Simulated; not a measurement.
# Si2Dy2Cu2, a composed functional: a self-consistent calculation at fixed positions

Program: an electronic-structure code (development build), plane waves with its own PAW datasets. The cell is a known structure type with other elements put in, at an estimated volume. It was generated, and needn't be a real material.

## Input

Lengths are in Å, energies in eV and positions fractional. Keys for the starting density, mixing and convergence are left out.

```yaml
crystal:
  lattice:
    - [4.264239, 0.0, 0.0]
    - [-2.132119, 3.69294, 0.0]
    - [0.0, 0.0, 7.397949]
  atoms:
    - { symbol: Si, position: [0.3333, 0.6667, 0.75] }
    - { symbol: Si, position: [0.6666, 0.3333, 0.25] }
    - { symbol: Dy, position: [0.0, 0.0, 0.0] }
    - { symbol: Dy, position: [0.0, 0.0, 0.5] }
    - { symbol: Cu, position: [0.3333, 0.6667, 0.25] }
    - { symbol: Cu, position: [0.6666, 0.3333, 0.75] }
kpoints:
  mp_grid: { grid: [5, 5, 3], shift: [0.0, 0.0, 0.0] }
magnetization:
  spin_polarized: false
scf:
  occupations: { method: fermi_dirac, width: 0.036 }
  lower_state_search: "off"
hamiltonian:
  pseudopotentials: { kind: paw }
  xc:
    exchange: { pbe: { weight: 1.0, kappa: 0.459, mu: 0.1102 } }
    correlation: { pbe: { weight: 1.0, beta: 0.0493 } }
basis:
  ecutwfc: 420
```

## Result

- Free energy: -35334.4886 eV per cell, -5889.0814 eV per atom (its zero depends on the PAW datasets)
- Energy extrapolated to zero smearing: -35334.2841 eV per cell
- Valence electrons: 86
- k-points at the start of the run: 18
- Spin: not polarised

Electrons near each atom are the smooth valence density's integral over a sphere (radii in Å: Si 1.40, Dy 1.40, Cu 1.40). The spheres may overlap, only waves up to 11 Å⁻¹ are summed, and the values aren't ionic charges.

| Atom | Electrons |
|---|---|
| Si 1 | 3.35 |
| Si 2 | 3.35 |
| Dy 3 | 17.88 |
| Dy 4 | 17.88 |
| Cu 5 | 18.62 |
| Cu 6 | 18.62 |

Long-wave Fourier components of the smooth valence density, as its integral over the cell times exp(-iG·r), in electrons:

| h k l | d, Å | Re | Im |
|---|---|---|---|
| 0 0 2 | 3.699 | -6.22 | 0.00 |
| 0 1 0 | 3.693 | 11.2 | 0.00 |
| 1 0 0 | 3.693 | 11.2 | -0.01 |
| 1 -1 0 | 3.693 | 11.2 | -0.01 |
| 0 1 1 | 3.304 | 23.8 | 0.00 |
| 0 1 -1 | 3.304 | -23.8 | 0.00 |
| 1 0 1 | 3.304 | -23.8 | -0.01 |
| 1 0 -1 | 3.304 | 23.8 | 0.01 |
| 1 -1 1 | 3.304 | 23.8 | 0.01 |
| 1 -1 -1 | 3.304 | -23.8 | -0.01 |
| 0 1 2 | 2.613 | 36.9 | 0.00 |
| 0 1 -2 | 2.613 | 36.9 | 0.00 |
| 1 0 2 | 2.613 | 36.9 | 0.00 |
| 1 0 -2 | 2.613 | 36.9 | 0.00 |

This state isn't known to be the ground state.
